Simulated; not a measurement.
# Lu, a composed functional: a self-consistent calculation at fixed positions

Program: an electronic-structure code (development build), plane waves with its own PAW datasets. The cell is a known structure type with other elements put in, at an estimated volume. It was generated, and needn't be a real material.

## Input

Lengths are in Å, energies in eV and positions fractional. Keys for the starting density, mixing and convergence are left out.

```yaml
crystal:
  lattice:
    - [-1.913521, 1.913521, 1.913521]
    - [1.913521, -1.913521, 1.913521]
    - [1.913521, 1.913521, -1.913521]
  atoms:
    - { symbol: Lu, position: [0.0, 0.0, 0.0] }
kpoints:
  mp_grid: { grid: [7, 7, 7], shift: [0.0, 0.0, 0.0] }
magnetization:
  spin_polarized: false
scf:
  occupations: { method: fermi_dirac }
  lower_state_search: "off"
hamiltonian:
  pseudopotentials: { kind: paw }
  xc: { exchange: r2scan, correlation: pbe }
basis:
  ecutwfc: 500
```

## Result

- Free energy: -14741.3258 eV per cell, -14741.3258 eV per atom (its zero depends on the PAW datasets)
- Energy extrapolated to zero smearing: -14741.2981 eV per cell
- Valence electrons: 25
- k-points at the start of the run: 20
- Spin: not polarised

Electrons near each atom are the smooth valence density's integral over a sphere (radii in Å: Lu 1.40). The spheres may overlap, only waves up to 11 Å⁻¹ are summed, and the values aren't ionic charges.

| Atom | Electrons |
|---|---|
| Lu 1 | 22.83 |

Long-wave Fourier components of the smooth valence density, as its integral over the cell times exp(-iG·r), in electrons:

| h k l | d, Å | Re | Im |
|---|---|---|---|
| 0 0 1 | 2.706 | 16.0 | 0.00 |
| 0 1 0 | 2.706 | 16.0 | 0.00 |
| 0 1 -1 | 2.706 | 16.0 | 0.00 |
| 1 0 0 | 2.706 | 16.0 | 0.00 |
| 1 0 -1 | 2.706 | 16.0 | 0.00 |
| 1 -1 0 | 2.706 | 16.0 | 0.00 |
| 1 1 -1 | 1.913 | 12.2 | 0.00 |
| 1 -1 1 | 1.913 | 12.2 | 0.00 |
| 1 -1 -1 | 1.913 | 12.2 | 0.00 |
| 0 2 -1 | 1.562 | 9.18 | 0.00 |
| 1 1 0 | 1.562 | 9.18 | 0.00 |
| 1 1 -2 | 1.562 | 9.18 | 0.00 |
| 2 0 -1 | 1.562 | 9.18 | 0.00 |
| 0 1 1 | 1.562 | 9.18 | 0.00 |

This state isn't known to be the ground state.
